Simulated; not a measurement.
# Sm2Cl4, PBE +U: a self-consistent calculation at fixed positions

Program: an electronic-structure code (development build), plane waves with its own PAW datasets. The cell is a known structure type with other elements put in, at an estimated volume. It was generated, and needn't be a real material.

## Input

Lengths are in Å, energies in eV and positions fractional. Keys for the starting density, mixing and convergence are left out.

```yaml
crystal:
  lattice:
    - [3.44056566, 3.44056566, 0.0]
    - [-3.44056566, 3.44056566, 0.0]
    - [0.0, 0.0, 6.88113132]
  atoms:
    - { symbol: Sm, position: [0.0, 0.0, 0.0], spin: 6.0 }
    - { symbol: Sm, position: [0.5, 0.5, 0.5], spin: 6.0 }
    - { symbol: Cl, position: [0.5, 0.0, 0.25] }
    - { symbol: Cl, position: [0.0, 0.5, 0.75] }
    - { symbol: Cl, position: [0.5, 0.0, 0.75] }
    - { symbol: Cl, position: [0.0, 0.5, 0.25] }
kpoints:
  mp_grid: { grid: [4, 4, 3], shift: [0.5, 0.5, 0.5] }
magnetization:
  spin_polarized: true
scf:
  occupations: { method: fermi_dirac }
hamiltonian:
  pseudopotentials: { kind: paw }
  xc: pbe
  hubbard:
    projectors: all-electron-ortho-atomic
    sites: [{ species: Sm, l: f, u_eff: 4.85 }]
basis:
  ecutwfc: 420
```

## Result

- Free energy: -20820.7158 eV per cell, -3470.1193 eV per atom (its zero depends on the PAW datasets)
- Energy extrapolated to zero smearing: -20820.7158 eV per cell
- Valence electrons: 60
- k-points at the start of the run: 6
- Spin: collinear
- Total spin moment of the cell: about 12.0 μB

Electrons near each atom are the smooth valence density's integral over a sphere (radii in Å: Sm 1.40, Cl 1.28). The spheres may overlap, only waves up to 11 Å⁻¹ are summed, and the values aren't ionic charges. The spin moments are the program's own, from other spheres that don't overlap.

| Atom | Electrons | Spin moment, μB |
|---|---|---|
| Sm 1 | 13.77 | 5.88 |
| Sm 2 | 13.77 | 5.88 |
| Cl 3 | 6.27 | -0.01 |
| Cl 4 | 6.27 | -0.01 |
| Cl 5 | 6.27 | -0.01 |
| Cl 6 | 6.27 | -0.01 |

Long-wave Fourier components of the smooth valence density, as the integral over the cell of the density times exp(-iG·r), in electrons:

| h k l | d, Å | Re | Im |
|---|---|---|---|
| 0 1 1 | 3.973 | 22.0 | 0.00 |
| 0 1 -1 | 3.973 | 22.0 | 0.00 |
| 1 0 1 | 3.973 | 22.0 | 0.00 |
| 1 0 -1 | 3.973 | 22.0 | 0.00 |
| 0 0 2 | 3.441 | 3.01 | 0.00 |
| 1 1 0 | 3.441 | 3.01 | 0.00 |
| 1 -1 0 | 3.441 | 3.01 | 0.00 |
| 0 2 0 | 2.433 | 24.0 | 0.00 |
| 1 1 2 | 2.433 | 24.0 | 0.00 |
| 1 1 -2 | 2.433 | 24.0 | 0.00 |
| 1 -1 2 | 2.433 | 24.0 | 0.00 |
| 1 -1 -2 | 2.433 | 24.0 | 0.00 |
| 2 0 0 | 2.433 | 24.0 | 0.00 |
| 0 1 3 | 2.075 | 11.3 | 0.00 |

This state isn't known to be the ground state. An open f shell has many self-consistent states, and a run often ends in a higher one.
